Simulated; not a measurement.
# NbCrF6, r2SCAN +U: a self-consistent calculation at fixed positions

Program: an electronic-structure code (development build), plane waves with its own PAW datasets. The cell is strained, with displaced atoms. It was generated, and needn't be a real material.

## Input

Lengths are in Å, energies in eV and positions fractional. Keys for the starting density, mixing and convergence are left out.

```yaml
crystal:
  lattice:
    - [0.028915, 5.730471, 0.031147]
    - [5.730107, 0.028915, 0.18857]
    - [2.735655, 2.855932, -4.05729]
  atoms:
    - { symbol: Nb, position: [0.998464, 0.989604, 0.985544], spin: 1.0 }
    - { symbol: Cr, position: [0.509029, 0.484639, 0.014421], spin: -3.0 }
    - { symbol: F, position: [0.250488, 0.260397, 0.987406], spin: 0.0 }
    - { symbol: F, position: [0.220802, 0.762088, 0.990081], spin: 0.0 }
    - { symbol: F, position: [0.762599, 0.754537, 0.004744], spin: 0.0 }
    - { symbol: F, position: [0.751943, 0.244607, 0.987037], spin: 0.0 }
    - { symbol: F, position: [0.25581, 0.224329, 0.532523], spin: 0.0 }
    - { symbol: F, position: [0.778324, 0.794462, 0.418897], spin: 0.0 }
kpoints:
  mp_grid: { grid: [4, 4, 4], shift: [0.5, 0.5, 0.5] }
magnetization:
  spin_polarized: true
scf:
  occupations: { method: methfessel_paxton, width: 0.0206 }
hamiltonian:
  pseudopotentials: { kind: paw }
  xc: r2scan
  hubbard:
    projectors: all-electron-ortho-atomic
    sites: [{ species: Cr, l: d, u_eff: 5.05 }]
basis:
  ecutwfc: 500
```

## Result

- Free energy: -12809.3687 eV per cell, -1601.1711 eV per atom (its zero depends on the PAW datasets)
- Energy extrapolated to zero smearing: -12809.3687 eV per cell
- Valence electrons: 69
- k-points at the start of the run: 32
- Spin: collinear
- Total spin moment of the cell: about -3.0 μB

Electrons near each atom are the smooth valence density's integral over a sphere (radii in Å: Nb 1.40, Cr 1.40, F 0.96). The spheres may overlap, only waves up to 11 Å⁻¹ are summed, and the values aren't ionic charges. The spin moments are the program's own, from other spheres that don't overlap.

| Atom | Electrons | Spin moment, μB |
|---|---|---|
| Nb 1 | 12.61 | 0.39 |
| Cr 2 | 12.96 | -3.12 |
| F 3 | 6.76 | 0.02 |
| F 4 | 6.85 | 0.05 |
| F 5 | 6.85 | 0.03 |
| F 6 | 6.81 | 0.02 |
| F 7 | 6.81 | -0.02 |
| F 8 | 6.83 | -0.01 |

Eigenvalues of the Hubbard occupation matrices (spin up; spin down):

- Cr 2 3d: 0.02 0.02 0.04 0.05 0.09; 0.11 0.98 0.98 0.98 0.99

Long-wave Fourier components of the smooth valence density, as its integral over the cell times exp(-iG·r), in electrons:

| h k l | d, Å | Re | Im |
|---|---|---|---|
| 0 1 0 | 4.869 | 1.34 | -0.80 |
| 1 0 0 | 4.743 | 0.65 | 0.68 |
| 1 0 1 | 4.696 | 3.98 | 2.87 |
| 0 1 1 | 4.572 | 0.84 | 1.43 |
| 0 0 1 | 4.160 | 32.8 | -0.76 |
| 1 1 1 | 4.068 | 31.4 | 3.18 |
| 1 -1 0 | 4.029 | 31.4 | -3.95 |
| 1 1 0 | 2.992 | 5.52 | 4.31 |
| 1 -1 1 | 2.954 | 6.13 | -4.62 |
| 2 0 1 | 2.865 | 4.70 | -3.76 |
| 0 2 1 | 2.860 | 4.48 | 3.17 |
| 1 -1 -1 | 2.838 | 5.11 | 0.02 |
| 1 1 2 | 2.831 | 5.12 | 1.60 |
| 0 1 -1 | 2.564 | -8.15 | -0.50 |

This state isn't known to be the ground state.
